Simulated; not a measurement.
# SCu, r2SCAN: a self-consistent calculation at fixed positions

Program: an electronic-structure code (development build), plane waves with its own PAW datasets. The cell is a known structure type with other elements put in, at an estimated volume. It was generated, and needn't be a real material.

## Input

Lengths are in Å, energies in eV and positions fractional. Keys for the starting density, mixing and convergence are left out.

```yaml
crystal:
  lattice:
    - [0.0, 2.488696, 2.488696]
    - [2.488696, 0.0, 2.488696]
    - [2.488696, 2.488696, 0.0]
  atoms:
    - { symbol: S, position: [0.5, 0.5, 0.5] }
    - { symbol: Cu, position: [0.0, 0.0, 0.0] }
kpoints:
  mp_grid: { grid: [6, 6, 6], shift: [0.0, 0.0, 0.0] }
magnetization:
  spin_polarized: false
scf:
  occupations: { method: fermi_dirac }
  lower_state_search: "off"
hamiltonian:
  pseudopotentials: { kind: paw }
  xc: r2scan
basis:
  ecutwfc: 500
```

## Result

- Free energy: -7537.3478 eV per cell, -3768.6739 eV per atom (its zero depends on the PAW datasets)
- Energy extrapolated to zero smearing: -7537.3177 eV per cell
- Valence electrons: 25
- k-points at the start of the run: 16
- Spin: not polarised

Electrons near each atom are the smooth valence density's integral over a sphere (radii in Å: S 1.32, Cu 1.40). The spheres may overlap, only waves up to 11 Å⁻¹ are summed, and the values aren't ionic charges.

| Atom | Electrons |
|---|---|
| S 1 | 5.34 |
| Cu 2 | 18.45 |

Long-wave Fourier components of the smooth valence density, as its integral over the cell times exp(-iG·r), in electrons:

| h k l | d, Å | Re | Im |
|---|---|---|---|
| 0 0 1 | 2.874 | 11.8 | 0.00 |
| 0 1 0 | 2.874 | 11.8 | 0.00 |
| 1 0 0 | 2.874 | 11.8 | 0.00 |
| 1 1 1 | 2.874 | 11.8 | 0.00 |
| 0 1 1 | 2.489 | 14.9 | 0.00 |
| 1 0 1 | 2.489 | 14.9 | 0.00 |
| 1 1 0 | 2.489 | 14.9 | 0.00 |
| 1 2 1 | 1.760 | 10.6 | 0.00 |
| 2 1 1 | 1.760 | 10.6 | 0.00 |
| 0 1 -1 | 1.760 | 10.6 | 0.00 |
| 1 0 -1 | 1.760 | 10.6 | 0.00 |
| 1 1 2 | 1.760 | 10.6 | 0.00 |
| 1 -1 0 | 1.760 | 10.6 | 0.00 |
| 0 1 2 | 1.501 | 8.70 | 0.00 |

This state isn't known to be the ground state.
